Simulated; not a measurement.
# Ir8B8Ce4, PBE: a self-consistent calculation at fixed positions

Program: an electronic-structure code (development build), plane waves with its own PAW datasets. The cell is a slab in vacuum. It was generated, and needn't be a real material.

## Input

Lengths are in Å, energies in eV and positions fractional. Keys for the starting density, mixing and convergence are left out.

```yaml
crystal:
  lattice:
    - [6.190325, 0.0, 0.0]
    - [0.230332, -9.427738, 0.0]
    - [0.0, 0.0, 17.247196]
  atoms:
    - { symbol: Ir, position: [0.822598, 0.194948, 0.1004] }
    - { symbol: Ir, position: [0.579507, 0.705407, 0.24605] }
    - { symbol: Ir, position: [0.527978, 0.704383, 0.005717] }
    - { symbol: Ir, position: [0.207716, 0.192359, 0.188697] }
    - { symbol: Ir, position: [0.976918, 0.42363, 0.03595] }
    - { symbol: Ir, position: [0.745885, 0.937238, 0.173477] }
    - { symbol: Ir, position: [0.347511, 0.934538, 0.09324] }
    - { symbol: Ir, position: [0.097743, 0.447009, 0.257445] }
    - { symbol: B, position: [0.008079, 0.373048, 0.142358] }
    - { symbol: B, position: [0.783541, 0.867694, 0.291253] }
    - { symbol: B, position: [0.029597, 0.969969, 0.118554] }
    - { symbol: B, position: [0.745794, 0.514259, 0.281495] }
    - { symbol: B, position: [0.54851, 0.762019, 0.135559] }
    - { symbol: B, position: [0.267427, 0.245135, 0.291864] }
    - { symbol: B, position: [0.525412, 0.0994, 0.13933] }
    - { symbol: B, position: [0.260626, 0.625997, 0.289214] }
    - { symbol: Ce, position: [0.05922, 0.692243, 0.141024] }
    - { symbol: Ce, position: [0.786207, 0.214666, 0.28912] }
    - { symbol: Ce, position: [0.520056, 0.46317, 0.138189] }
    - { symbol: Ce, position: [0.244486, 0.97882, 0.293676] }
kpoints:
  mp_grid: { grid: [3, 2, 1], shift: [0.0, 0.0, 0.0] }
magnetization:
  spin_polarized: false
scf:
  occupations: { method: fermi_dirac }
  lower_state_search: "off"
hamiltonian:
  pseudopotentials: { kind: paw }
  xc: pbe
basis:
  ecutwfc: 420
```

## Result

- Free energy: -123024.3163 eV per cell, -6151.2158 eV per atom (its zero depends on the PAW datasets)
- Energy extrapolated to zero smearing: -123023.7193 eV per cell
- Valence electrons: 208
- k-points at the start of the run: 4
- Spin: not polarised

Electrons near each atom are the smooth valence density's integral over a sphere (radii in Å: Ir 1.40, B 1.15, Ce 1.40). The spheres may overlap, only waves up to 11 Å⁻¹ are summed, and the values aren't ionic charges.

| Atom | Electrons |
|---|---|
| Ir 1 | 15.97 |
| Ir 2 | 16.26 |
| Ir 3 | 15.58 |
| Ir 4 | 16.31 |
| Ir 5 | 15.94 |
| Ir 6 | 16.36 |
| Ir 7 | 16.12 |
| Ir 8 | 16.17 |
| B 9 | 3.27 |
| B 10 | 2.57 |
| B 11 | 2.97 |
| B 12 | 2.50 |
| B 13 | 3.12 |
| B 14 | 3.03 |
| B 15 | 3.01 |
| B 16 | 2.57 |
| Ce 17 | 9.29 |
| Ce 18 | 9.28 |
| Ce 19 | 9.25 |
| Ce 20 | 9.37 |

Long-wave Fourier components of the smooth valence density, as its integral over the cell times exp(-iG·r), in electrons:

| h k l | d, Å | Re | Im |
|---|---|---|---|
| 0 0 1 | 17.247 | 87.9 | -147 |
| 0 1 0 | 9.428 | 1.37 | 0.47 |
| 0 0 2 | 8.624 | -43.8 | -77.0 |
| 0 1 1 | 8.273 | -7.61 | -2.22 |
| 0 1 -1 | 8.273 | 4.92 | 12.9 |
| 0 1 2 | 6.363 | -12.3 | -5.10 |
| 0 1 -2 | 6.363 | -3.38 | 21.6 |
| 1 0 0 | 6.189 | 2.69 | 3.03 |
| 1 0 1 | 5.825 | -3.78 | 0.56 |
| 1 0 -1 | 5.825 | -1.37 | 12.8 |
| 0 0 3 | 5.749 | -12.5 | 3.64 |
| 1 1 0 | 5.232 | -18.3 | -42.5 |
| 1 -1 0 | 5.117 | -11.6 | 41.6 |
| 1 0 2 | 5.028 | -0.79 | 4.21 |

This state isn't known to be the ground state.
